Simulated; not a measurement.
# Mg4Sn4Sr4, PBE: a self-consistent calculation at fixed positions

Program: an electronic-structure code (development build), plane waves with its own PAW datasets. The cell is strained, with displaced atoms. It was generated, and needn't be a real material.

## Input

Lengths are in Å, energies in eV and positions fractional. Keys for the starting density, mixing and convergence are left out.

```yaml
crystal:
  lattice:
    - [7.945565, -0.053848, 0.003739]
    - [-0.032388, 4.828823, 0.023784]
    - [0.003999, 0.0423, 8.996442]
  atoms:
    - { symbol: Mg, position: [0.651052, 0.230272, 0.068899] }
    - { symbol: Mg, position: [0.851182, 0.731496, 0.598814] }
    - { symbol: Mg, position: [0.127947, 0.254418, 0.417245] }
    - { symbol: Mg, position: [0.35041, 0.794105, 0.950328] }
    - { symbol: Sn, position: [0.268766, 0.251927, 0.099388] }
    - { symbol: Sn, position: [0.196327, 0.786708, 0.607195] }
    - { symbol: Sn, position: [0.764906, 0.215205, 0.40291] }
    - { symbol: Sn, position: [0.7527, 0.748855, 0.895111] }
    - { symbol: Sr, position: [0.507983, 0.265492, 0.673518] }
    - { symbol: Sr, position: [0.981913, 0.775492, 0.201934] }
    - { symbol: Sr, position: [7.9e-05, 0.201054, 0.802821] }
    - { symbol: Sr, position: [0.50996, 0.722889, 0.308721] }
kpoints:
  mp_grid: { grid: [3, 4, 2], shift: [0.5, 0.0, 0.0] }
magnetization:
  spin_polarized: false
scf:
  occupations: { method: fermi_dirac }
  lower_state_search: "off"
hamiltonian:
  pseudopotentials: { kind: paw }
  xc: pbe
basis:
  ecutwfc: 420
```

## Result

- Free energy: -45974.3985 eV per cell, -3831.1999 eV per atom (its zero depends on the PAW datasets)
- Energy extrapolated to zero smearing: -45974.3610 eV per cell
- Valence electrons: 136
- k-points at the start of the run: 14
- Spin: not polarised

Electrons near each atom are the smooth valence density's integral over a sphere (radii in Å: Mg 1.40, Sn 1.40, Sr 1.40). The spheres may overlap, only waves up to 11 Å⁻¹ are summed, and the values aren't ionic charges.

| Atom | Electrons |
|---|---|
| Mg 1 | 8.87 |
| Mg 2 | 9.00 |
| Mg 3 | 8.91 |
| Mg 4 | 8.89 |
| Sn 5 | 12.37 |
| Sn 6 | 12.37 |
| Sn 7 | 12.40 |
| Sn 8 | 12.39 |
| Sr 9 | 8.03 |
| Sr 10 | 8.07 |
| Sr 11 | 8.12 |
| Sr 12 | 8.05 |

Long-wave Fourier components of the smooth valence density, as the integral over the cell of the density times exp(-iG·r), in electrons:

| h k l | d, Å | Re | Im |
|---|---|---|---|
| 0 0 1 | 8.996 | -0.08 | 0.28 |
| 1 0 0 | 7.945 | 5.26 | 3.52 |
| 1 0 1 | 5.958 | -14.6 | 1.99 |
| 1 0 -1 | 5.952 | -11.5 | -5.49 |
| 0 1 0 | 4.828 | 8.33 | -0.19 |
| 0 0 2 | 4.498 | 11.6 | -2.97 |
| 0 1 1 | 4.271 | -14.4 | 2.74 |
| 0 1 -1 | 4.237 | 17.7 | -0.02 |
| 1 -1 0 | 4.151 | 4.34 | -4.78 |
| 1 1 0 | 4.102 | 1.67 | 1.78 |
| 2 0 0 | 3.973 | -21.2 | -2.03 |
| 1 0 2 | 3.916 | -21.5 | -0.94 |
| 1 0 -2 | 3.913 | 14.4 | -3.35 |
| 1 -1 -1 | 3.780 | -0.15 | -0.80 |

This state isn't known to be the ground state.
